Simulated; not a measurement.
# Ca15O16, r2SCAN: a self-consistent calculation at fixed positions

Program: an electronic-structure code (development build), plane waves with its own PAW datasets. The cell is a crystal's, with a point defect. It was generated, and needn't be a real material. It carries a charge of -1 e.

## Input

Lengths are in Å, energies in eV and positions fractional. Keys for the starting density, mixing and convergence are left out.

```yaml
crystal:
  lattice:
    - [-4.79952782, 4.79952782, 4.79952782]
    - [4.79952782, -4.79952782, 4.79952782]
    - [4.79952782, 4.79952782, -4.79952782]
  atoms:
    - { symbol: Ca, position: [0.0, 0.25, 0.75] }
    - { symbol: Ca, position: [0.0, 0.5, 0.5] }
    - { symbol: Ca, position: [0.0, 0.75, 0.25] }
    - { symbol: Ca, position: [0.25, 0.0, 0.75] }
    - { symbol: Ca, position: [0.25, 0.25, 0.5] }
    - { symbol: Ca, position: [0.25, 0.5, 0.25] }
    - { symbol: Ca, position: [0.25, 0.75, 0.0] }
    - { symbol: Ca, position: [0.5, 0.0, 0.5] }
    - { symbol: Ca, position: [0.5, 0.25, 0.25] }
    - { symbol: Ca, position: [0.5, 0.5, 0.0] }
    - { symbol: Ca, position: [0.5, 0.75, 0.75] }
    - { symbol: Ca, position: [0.75, 0.0, 0.25] }
    - { symbol: Ca, position: [0.75, 0.25, 0.0] }
    - { symbol: Ca, position: [0.75, 0.5, 0.75] }
    - { symbol: Ca, position: [0.75, 0.75, 0.5] }
    - { symbol: O, position: [0.5, 0.5, 0.5] }
    - { symbol: O, position: [0.5, 0.75, 0.25] }
    - { symbol: O, position: [0.5, 0.0, 0.0] }
    - { symbol: O, position: [0.5, 0.25, 0.75] }
    - { symbol: O, position: [0.75, 0.5, 0.25] }
    - { symbol: O, position: [0.75, 0.75, 0.0], spin: 0.1667 }
    - { symbol: O, position: [0.75, 0.0, 0.75], spin: 0.1667 }
    - { symbol: O, position: [0.75, 0.25, 0.5] }
    - { symbol: O, position: [0.0, 0.5, 0.0] }
    - { symbol: O, position: [0.0, 0.75, 0.75], spin: 0.1667 }
    - { symbol: O, position: [0.0, 0.0, 0.5] }
    - { symbol: O, position: [0.0, 0.25, 0.25], spin: 0.1667 }
    - { symbol: O, position: [0.25, 0.5, 0.75] }
    - { symbol: O, position: [0.25, 0.75, 0.5] }
    - { symbol: O, position: [0.25, 0.0, 0.25], spin: 0.1667 }
    - { symbol: O, position: [0.25, 0.25, 0.0], spin: 0.1667 }
kpoints:
  mp_grid: { grid: [3, 3, 3], shift: [0.5, 0.5, 0.5] }
magnetization:
  spin_polarized: true
scf:
  occupations: { method: gaussian, width: 0.0253 }
hamiltonian:
  pseudopotentials: { kind: paw }
  xc: r2scan
basis:
  ecutwfc: 500
total_charge: -1
```

## Result

- Free energy: -36466.9266 eV per cell, -1176.3525 eV per atom (its zero depends on the PAW datasets)
- Energy extrapolated to zero smearing: -36466.9259 eV per cell
- Valence electrons: 247
- k-points at the start of the run: 4
- Spin: collinear

Electrons near each atom are the smooth valence density's integral over a sphere (radii in Å: Ca 1.40, O 0.95). The spheres may overlap, only waves up to 11 Å⁻¹ are summed, and the values aren't ionic charges. The spin moments are the program's own, from other spheres that don't overlap.

| Atom | Electrons | Spin moment, μB |
|---|---|---|
| Ca 1 | 8.64 | 0.00 |
| Ca 2 | 8.67 | 0.00 |
| Ca 3 | 8.64 | 0.00 |
| Ca 4 | 8.64 | 0.00 |
| Ca 5 | 8.64 | 0.00 |
| Ca 6 | 8.64 | 0.00 |
| Ca 7 | 8.64 | 0.00 |
| Ca 8 | 8.67 | 0.00 |
| Ca 9 | 8.64 | 0.00 |
| Ca 10 | 8.67 | 0.00 |
| Ca 11 | 8.64 | 0.00 |
| Ca 12 | 8.64 | 0.00 |
| Ca 13 | 8.64 | 0.00 |
| Ca 14 | 8.64 | 0.00 |
| Ca 15 | 8.64 | 0.00 |
| O 16 | 5.71 | 0.00 |
| O 17 | 5.71 | 0.01 |
| O 18 | 5.71 | 0.00 |
| O 19 | 5.71 | 0.01 |
| O 20 | 5.71 | 0.01 |
| O 21 | 5.64 | 0.17 |
| O 22 | 5.64 | 0.17 |
| O 23 | 5.71 | 0.01 |
| O 24 | 5.71 | 0.00 |
| O 25 | 5.64 | 0.17 |
| O 26 | 5.71 | 0.00 |
| O 27 | 5.64 | 0.17 |
| O 28 | 5.71 | 0.01 |
| O 29 | 5.71 | 0.01 |
| O 30 | 5.64 | 0.17 |
| O 31 | 5.64 | 0.17 |

Long-wave Fourier components of the smooth valence density, as the integral over the cell of the density times exp(-iG·r), in electrons:

| h k l | d, Å | Re | Im |
|---|---|---|---|
| 0 0 1 | 6.788 | -8.46 | 0.00 |
| 0 1 0 | 6.788 | -8.46 | 0.00 |
| 0 1 -1 | 6.788 | -8.46 | 0.00 |
| 1 0 0 | 6.788 | -8.46 | 0.00 |
| 1 0 -1 | 6.788 | -8.46 | 0.00 |
| 1 -1 0 | 6.788 | -8.46 | 0.00 |
| 1 1 -1 | 4.800 | -7.48 | 0.00 |
| 1 -1 1 | 4.800 | -7.48 | 0.00 |
| 1 -1 -1 | 4.800 | -7.48 | 0.00 |
| 0 1 1 | 3.919 | -6.75 | 0.00 |
| 0 1 -2 | 3.919 | -6.75 | 0.00 |
| 0 2 -1 | 3.919 | -6.75 | 0.00 |
| 1 0 1 | 3.919 | -6.75 | 0.00 |
| 1 0 -2 | 3.919 | -6.75 | 0.00 |

This state isn't known to be the ground state.
